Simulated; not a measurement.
# ErMg2Rb, r2SCAN: a self-consistent calculation at fixed positions

Program: an electronic-structure code (development build), plane waves with its own PAW datasets. The cell is a known structure type with other elements put in, at an estimated volume. It was generated, and needn't be a real material.

## Input

Lengths are in Å, energies in eV and positions fractional. Keys for the starting density, mixing and convergence are left out.

```yaml
crystal:
  lattice:
    - [3.88152, 0.0, 0.0]
    - [-1.94076, 3.361496, 0.0]
    - [0.0, -2.240994, 7.327906]
  atoms:
    - { symbol: Er, position: [0.5, 0.0, 0.5] }
    - { symbol: Mg, position: [0.2311, 0.4622, 0.6933] }
    - { symbol: Mg, position: [0.7689, 0.5378, 0.3067] }
    - { symbol: Rb, position: [0.0, 0.0, 0.0] }
kpoints:
  mp_grid: { grid: [5, 6, 3], shift: [0.5, 0.0, 0.5] }
magnetization:
  spin_polarized: false
scf:
  occupations: { method: fermi_dirac, width: 0.0229 }
  lower_state_search: standard
hamiltonian:
  pseudopotentials: { kind: paw }
  xc: r2scan
basis:
  ecutwfc: 500
```

## Result

- Free energy: -19221.8212 eV per cell, -4805.4553 eV per atom (its zero depends on the PAW datasets)
- Energy extrapolated to zero smearing: -19221.7911 eV per cell
- Valence electrons: 51
- k-points at the start of the run: 46
- Spin: not polarised

Electrons near each atom are the smooth valence density's integral over a sphere (radii in Å: Er 1.40, Mg 1.40, Rb 1.40). The spheres may overlap, only waves up to 11 Å⁻¹ are summed, and the values aren't ionic charges.

| Atom | Electrons |
|---|---|
| Er 1 | 20.34 |
| Mg 2 | 9.20 |
| Mg 3 | 9.20 |
| Rb 4 | 7.57 |

Long-wave Fourier components of the smooth valence density, as its integral over the cell times exp(-iG·r), in electrons:

| h k l | d, Å | Re | Im |
|---|---|---|---|
| 0 0 1 | 7.328 | -19.1 | 0.00 |
| 0 0 2 | 3.664 | 9.71 | 0.00 |
| 1 0 0 | 3.323 | -8.90 | 0.00 |
| 1 -1 0 | 3.323 | -8.89 | 0.00 |
| 0 1 -1 | 3.323 | -8.90 | 0.00 |
| 0 1 0 | 3.215 | 5.51 | 0.00 |
| 1 0 -1 | 3.215 | 5.51 | 0.00 |
| 1 -1 1 | 3.215 | 5.52 | 0.00 |
| 0 1 -2 | 2.868 | 30.1 | 0.00 |
| 1 0 1 | 2.868 | 30.1 | 0.00 |
| 1 -1 -1 | 2.868 | 30.1 | 0.00 |
| 0 1 1 | 2.670 | -2.35 | 0.00 |
| 1 0 -2 | 2.670 | -2.35 | 0.00 |
| 1 -1 2 | 2.670 | -2.35 | 0.00 |

This state isn't known to be the ground state.
